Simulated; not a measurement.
# Ru2Zr2, LDA with spin-orbit coupling: a self-consistent calculation at fixed positions

Program: an electronic-structure code (development build), plane waves with its own PAW datasets. The cell is a known structure type with other elements put in, at an estimated volume. It was generated, and needn't be a real material.

## Input

Lengths are in Å, energies in eV and positions fractional. Keys for the starting density, mixing and convergence are left out.

```yaml
crystal:
  lattice:
    - [3.112956, 0.0, 3.112956]
    - [0.0, 3.112956, 0.0]
    - [3.112956, 0.0, -3.112956]
  atoms:
    - { symbol: Ru, position: [0.0, 0.5, 0.5], spin: 2, spin_axis: [0.70711, 0.0, -0.70711] }
    - { symbol: Ru, position: [0.5, 0.5, 0.0], spin: 2, spin_axis: [0.70711, 0.0, -0.70711] }
    - { symbol: Zr, position: [0.0, 0.0, 0.0] }
    - { symbol: Zr, position: [0.5, 0.0, 0.5] }
kpoints:
  mp_grid: { grid: [4, 6, 4], shift: [0.5, 0.5, 0.5] }
magnetization:
  noncollinear: true
  spin_orbit: true
scf:
  occupations: { method: fermi_dirac, width: 0.1314 }
hamiltonian:
  pseudopotentials: { kind: paw_fr }
  xc: lda
basis:
  ecutwfc: 420
```

## Result

- Free energy: -19678.4918 eV per cell, -4919.6229 eV per atom (its zero depends on the PAW datasets)
- Energy extrapolated to zero smearing: -19678.4647 eV per cell
- Valence electrons: 56
- k-points at the start of the run: 12
- Spin: spinor wavefunctions, with every site's spin moment under 0.01 μB

Electrons near each atom are the smooth valence density's integral over a sphere (radii in Å: Ru 1.40, Zr 1.40). The spheres may overlap, only waves up to 11 Å⁻¹ are summed, and the values aren't ionic charges.

| Atom | Electrons |
|---|---|
| Ru 1 | 15.57 |
| Ru 2 | 15.57 |
| Zr 3 | 10.58 |
| Zr 4 | 10.58 |

Long-wave Fourier components of the smooth valence density, as its integral over the cell times exp(-iG·r), in electrons:

| h k l | d, Å | Re | Im |
|---|---|---|---|
| 0 1 0 | 3.113 | -7.57 | 0.00 |
| 1 0 1 | 3.113 | -7.58 | 0.00 |
| 1 0 -1 | 3.113 | -7.58 | 0.00 |
| 0 0 2 | 2.201 | 20.9 | 0.00 |
| 1 1 1 | 2.201 | 20.9 | 0.00 |
| 1 1 -1 | 2.201 | 20.9 | 0.00 |
| 1 -1 1 | 2.201 | 20.9 | 0.00 |
| 1 -1 -1 | 2.201 | 20.9 | 0.00 |
| 2 0 0 | 2.201 | 20.9 | 0.00 |
| 0 1 2 | 1.797 | -4.40 | 0.00 |
| 0 1 -2 | 1.797 | -4.40 | 0.00 |
| 2 1 0 | 1.797 | -4.40 | 0.00 |
| 2 -1 0 | 1.797 | -4.40 | 0.00 |
| 0 2 0 | 1.556 | 9.91 | 0.00 |

This state isn't known to be the ground state.
